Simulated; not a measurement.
# Ho3Ru2In2, r2SCAN: a self-consistent calculation at fixed positions

Program: an electronic-structure code (development build), plane waves with its own PAW datasets. The cell is a crystal's, with a point defect. It was generated, and needn't be a real material.

## Input

Lengths are in Å, energies in eV and positions fractional. Keys for the starting density, mixing and convergence are left out.

```yaml
crystal:
  lattice:
    - [7.088547, -0.015685, -0.178873]
    - [-0.007842, 3.585009, -0.025302]
    - [-0.194778, -0.055104, 7.590094]
  atoms:
    - { symbol: Ho, position: [0.229295, 0.475089, 0.228662] }
    - { symbol: Ho, position: [0.759968, 0.483887, 0.210135] }
    - { symbol: Ho, position: [0.74094, 0.495808, 0.770762] }
    - { symbol: Ru, position: [0.001757, 0.984167, 0.003855] }
    - { symbol: Ru, position: [0.508935, 0.077379, 0.991776] }
    - { symbol: In, position: [0.00597, 0.065104, 0.503771] }
    - { symbol: In, position: [0.51742, 0.978723, 0.503114] }
kpoints:
  mp_grid: { grid: [3, 5, 3], shift: [0.5, 0.5, 0.5] }
magnetization:
  spin_polarized: false
scf:
  occupations: { method: fermi_dirac }
hamiltonian:
  pseudopotentials: { kind: paw }
  xc: r2scan
basis:
  ecutwfc: 500
```

## Result

- Free energy: -56987.6373 eV per cell, -8141.0910 eV per atom (its zero depends on the PAW datasets)
- Energy extrapolated to zero smearing: -56987.0538 eV per cell
- Valence electrons: 121
- k-points at the start of the run: 23
- Spin: not polarised

Electrons near each atom are the smooth valence density's integral over a sphere (radii in Å: Ho 1.40, Ru 1.40, In 1.40). The spheres may overlap, only waves up to 11 Å⁻¹ are summed, and the values aren't ionic charges.

| Atom | Electrons |
|---|---|
| Ho 1 | 18.93 |
| Ho 2 | 18.98 |
| Ho 3 | 18.95 |
| Ru 4 | 14.92 |
| Ru 5 | 14.86 |
| In 6 | 11.43 |
| In 7 | 11.44 |

Long-wave Fourier components of the smooth valence density, as its integral over the cell times exp(-iG·r), in electrons:

| h k l | d, Å | Re | Im |
|---|---|---|---|
| 0 0 1 | 7.582 | 15.9 | -17.7 |
| 1 0 0 | 7.082 | 2.66 | 20.6 |
| 1 0 -1 | 5.312 | 18.3 | 9.64 |
| 1 0 1 | 5.049 | -17.1 | -1.09 |
| 0 0 2 | 3.791 | -2.49 | -7.88 |
| 0 1 0 | 3.585 | -7.38 | -10.7 |
| 2 0 0 | 3.541 | -5.15 | -7.76 |
| 1 0 -2 | 3.415 | -1.16 | -8.82 |
| 1 0 2 | 3.274 | -2.25 | -14.2 |
| 2 0 -1 | 3.273 | -2.25 | -13.1 |
| 0 1 -1 | 3.259 | -0.27 | -16.4 |
| 0 1 1 | 3.223 | -6.12 | 11.5 |
| 1 -1 0 | 3.205 | -0.98 | -14.4 |
| 1 1 0 | 3.192 | -1.57 | -11.9 |

This state isn't known to be the ground state.
